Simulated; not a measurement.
# CaCo, a composed functional: a self-consistent calculation at fixed positions

Program: an electronic-structure code (development build), plane waves with its own PAW datasets. The cell is a known structure type with other elements put in, then strained and with its atoms displaced. It was generated, and needn't be a real material.

## Input

Lengths are in Å, energies in eV and positions fractional. Keys for the starting density, mixing and convergence are left out.

```yaml
crystal:
  lattice:
    - [3.446969, -0.026155, 0.033407]
    - [-0.026155, 3.389026, -0.059898]
    - [0.033407, -0.059898, 3.383245]
  atoms:
    - { symbol: Ca, position: [0.984272, 0.016583, 0.007107] }
    - { symbol: Co, position: [0.491268, 0.527635, 0.521103], spin: 3.0 }
kpoints:
  mp_grid: { grid: [5, 5, 5], shift: [0, 0, 0] }
magnetization:
  spin_polarized: true
scf:
  occupations: { method: fermi_dirac }
hamiltonian:
  pseudopotentials: { kind: paw }
  xc:
    exchange: pbe
    correlation: pbe
    exx: [{ coeff: 0.312, omega: 0.49 }, { coeff: 0.115 }]
basis:
  ecutwfc: 420
```

## Result

- Free energy: -6941.2398 eV per cell, -3470.6199 eV per atom (its zero depends on the PAW datasets)
- Energy extrapolated to zero smearing: -6941.2264 eV per cell
- Valence electrons: 27
- k-points at the start of the run: 63
- Spin: collinear
- Total spin moment of the cell: about 1.8 μB

Electrons near each atom are the smooth valence density's integral over a sphere (radii in Å: Ca 1.40, Co 1.39). The spheres may overlap, only waves up to 11 Å⁻¹ are summed, and the values aren't ionic charges. The spin moments are the program's own, from other spheres that don't overlap.

| Atom | Electrons | Spin moment, μB |
|---|---|---|
| Ca 1 | 8.57 | -0.06 |
| Co 2 | 16.31 | 1.93 |

Long-wave Fourier components of the smooth valence density, as its integral over the cell times exp(-iG·r), in electrons:

| h k l | d, Å | Re | Im |
|---|---|---|---|
| 1 0 0 | 3.446 | -7.22 | -0.12 |
| 0 1 0 | 3.387 | -7.02 | 1.67 |
| 0 0 1 | 3.381 | -7.07 | 1.49 |
| 1 0 1 | 2.437 | 15.7 | -0.62 |
| 0 1 -1 | 2.436 | 15.7 | -0.73 |
| 1 -1 0 | 2.434 | 15.4 | 3.45 |
| 1 1 0 | 2.398 | 15.5 | -1.34 |
| 1 0 -1 | 2.391 | 15.3 | 2.70 |
| 0 1 1 | 2.352 | 14.8 | -3.95 |
| 1 -1 1 | 2.013 | -6.06 | -0.35 |
| 1 1 -1 | 1.967 | -6.00 | 0.01 |
| 1 1 1 | 1.945 | -5.67 | 2.17 |
| 1 -1 -1 | 1.940 | -5.46 | -2.48 |
| 2 0 0 | 1.723 | 11.0 | 1.45 |

This state isn't known to be the ground state.
